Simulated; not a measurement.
# O4Cu2Sr2, LDA: a self-consistent calculation at fixed positions

Program: an electronic-structure code (development build), plane waves with its own PAW datasets. The cell matches entry 1525982 of the Crystallography Open Database, at 1.039 times its volume per atom.

## Input

Lengths are in Å, energies in eV and positions fractional. Keys for the starting density, mixing and convergence are left out.

```yaml
crystal:
  lattice:
    - [1.8087896, 8.26361633, 0.0]
    - [1.8087896, -8.26361633, 0.0]
    - [0.0, 0.0, -3.93356037]
  atoms:
    - { symbol: O, position: [0.942, 0.058, 0.75] }
    - { symbol: O, position: [0.058, 0.942, 0.25] }
    - { symbol: O, position: [0.181, 0.819, 0.75] }
    - { symbol: O, position: [0.819, 0.181, 0.25] }
    - { symbol: Cu, position: [0.062, 0.938, 0.75] }
    - { symbol: Cu, position: [0.938, 0.062, 0.25] }
    - { symbol: Sr, position: [0.32, 0.68, 0.75] }
    - { symbol: Sr, position: [0.68, 0.32, 0.25] }
kpoints:
  mp_grid: { grid: [5, 5, 5], shift: [0.0, 0.0, 0.0] }
magnetization:
  spin_polarized: true
scf:
  occupations: { method: gaussian, width: 0.1695 }
hamiltonian:
  pseudopotentials: { kind: paw }
  xc: lda
basis:
  ecutwfc: 420
```

## Result

- Free energy: -22224.7158 eV per cell, -2778.0895 eV per atom (its zero depends on the PAW datasets)
- Energy extrapolated to zero smearing: -22224.6969 eV per cell
- Valence electrons: 82
- k-points at the start of the run: 27
- Spin: collinear, with every site's spin moment under 0.01 μB

Electrons near each atom are the smooth valence density's integral over a sphere (radii in Å: O 0.95, Cu 1.40, Sr 1.40). The spheres may overlap, only waves up to 11 Å⁻¹ are summed, and the values aren't ionic charges.

| Atom | Electrons |
|---|---|
| O 1 | 5.59 |
| O 2 | 5.59 |
| O 3 | 5.61 |
| O 4 | 5.61 |
| Cu 5 | 18.99 |
| Cu 6 | 18.99 |
| Sr 7 | 8.17 |
| Sr 8 | 8.17 |

Long-wave Fourier components of the smooth valence density, as its integral over the cell times exp(-iG·r), in electrons:

| h k l | d, Å | Re | Im |
|---|---|---|---|
| 1 -1 0 | 8.264 | 15.9 | 0.00 |
| 2 -2 0 | 4.132 | -2.50 | 0.00 |
| 1 -1 1 | 3.552 | 14.1 | 0.00 |
| 1 -1 -1 | 3.552 | -14.1 | 0.00 |
| 0 1 0 | 3.534 | 37.0 | 0.00 |
| 1 0 0 | 3.534 | 37.0 | 0.00 |
| 1 -2 0 | 3.024 | 15.7 | 0.00 |
| 2 -1 0 | 3.024 | 15.7 | 0.00 |
| 2 -2 1 | 2.849 | 19.6 | 0.00 |
| 2 -2 -1 | 2.849 | -19.6 | 0.00 |
| 3 -3 0 | 2.755 | -9.53 | 0.00 |
| 0 1 1 | 2.629 | -22.0 | 0.00 |
| 0 1 -1 | 2.629 | 22.0 | 0.00 |
| 1 0 1 | 2.629 | 22.0 | 0.00 |

This state isn't known to be the ground state.
